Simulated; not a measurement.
# O4Cm2, r2SCAN: a self-consistent calculation at fixed positions

Program: an electronic-structure code (development build), plane waves with its own PAW datasets. The cell is a known structure type with other elements put in, at an estimated volume. It was generated, and needn't be a real material. It carries a charge of -1 e.

## Input

Lengths are in Å, energies in eV and positions fractional. Keys for the starting density, mixing and convergence are left out.

```yaml
crystal:
  lattice:
    - [0.0, 3.488255, 3.488255]
    - [3.488255, 0.0, 3.488255]
    - [3.488255, 3.488255, 0.0]
  atoms:
    - { symbol: O, position: [0.625, 0.625, 0.625] }
    - { symbol: O, position: [0.125, 0.625, 0.625] }
    - { symbol: O, position: [0.625, 0.625, 0.125] }
    - { symbol: O, position: [0.625, 0.125, 0.625] }
    - { symbol: Cm, position: [0.0, 0.0, 0.0] }
    - { symbol: Cm, position: [0.25, 0.25, 0.25] }
kpoints:
  mp_grid: { grid: [5, 5, 5], shift: [0.0, 0.0, 0.0] }
magnetization:
  spin_polarized: false
scf:
  occupations: { method: fermi_dirac }
  lower_state_search: standard
hamiltonian:
  pseudopotentials: { kind: paw }
  xc: r2scan
total_charge: -1
basis:
  ecutwfc: 500
```

## Result

- Free energy: -34643.0971 eV per cell, -5773.8495 eV per atom (its zero depends on the PAW datasets)
- Energy extrapolated to zero smearing: -34642.9256 eV per cell
- Valence electrons: 61
- k-points at the start of the run: 63 (the crystal's symmetry wasn't imposed)
- Spin: not polarised

Electrons near each atom are the smooth valence density's integral over a sphere (radii in Å: O 0.95, Cm 1.40). The spheres may overlap, only waves up to 11 Å⁻¹ are summed, and the values aren't ionic charges.

| Atom | Electrons |
|---|---|
| O 1 | 5.44 |
| O 2 | 5.44 |
| O 3 | 5.44 |
| O 4 | 5.44 |
| Cm 5 | 15.61 |
| Cm 6 | 15.61 |

Long-wave Fourier components of the smooth valence density, as the integral over the cell of the density times exp(-iG·r), in electrons:

| h k l | d, Å | Re | Im |
|---|---|---|---|
| 0 0 1 | 4.028 | 4.96 | -4.96 |
| 0 1 0 | 4.028 | 4.96 | -4.96 |
| 1 0 0 | 4.028 | 4.96 | -4.96 |
| 1 1 1 | 4.028 | 4.96 | 4.96 |
| 0 1 -1 | 2.467 | 15.4 | 0.00 |
| 1 0 -1 | 2.467 | 15.4 | 0.01 |
| 1 1 2 | 2.467 | 15.4 | -0.01 |
| 1 2 1 | 2.467 | 15.4 | -0.01 |
| 1 -1 0 | 2.467 | 15.4 | 0.01 |
| 2 1 1 | 2.467 | 15.4 | 0.00 |
| 0 1 2 | 2.103 | 10.6 | 10.6 |
| 0 2 1 | 2.103 | 10.6 | 10.6 |
| 1 0 2 | 2.103 | 10.6 | 10.6 |
| 1 1 -1 | 2.103 | 10.6 | -10.6 |

This state isn't known to be the ground state. Spin polarisation was switched off, and a magnetic state may lie much lower.
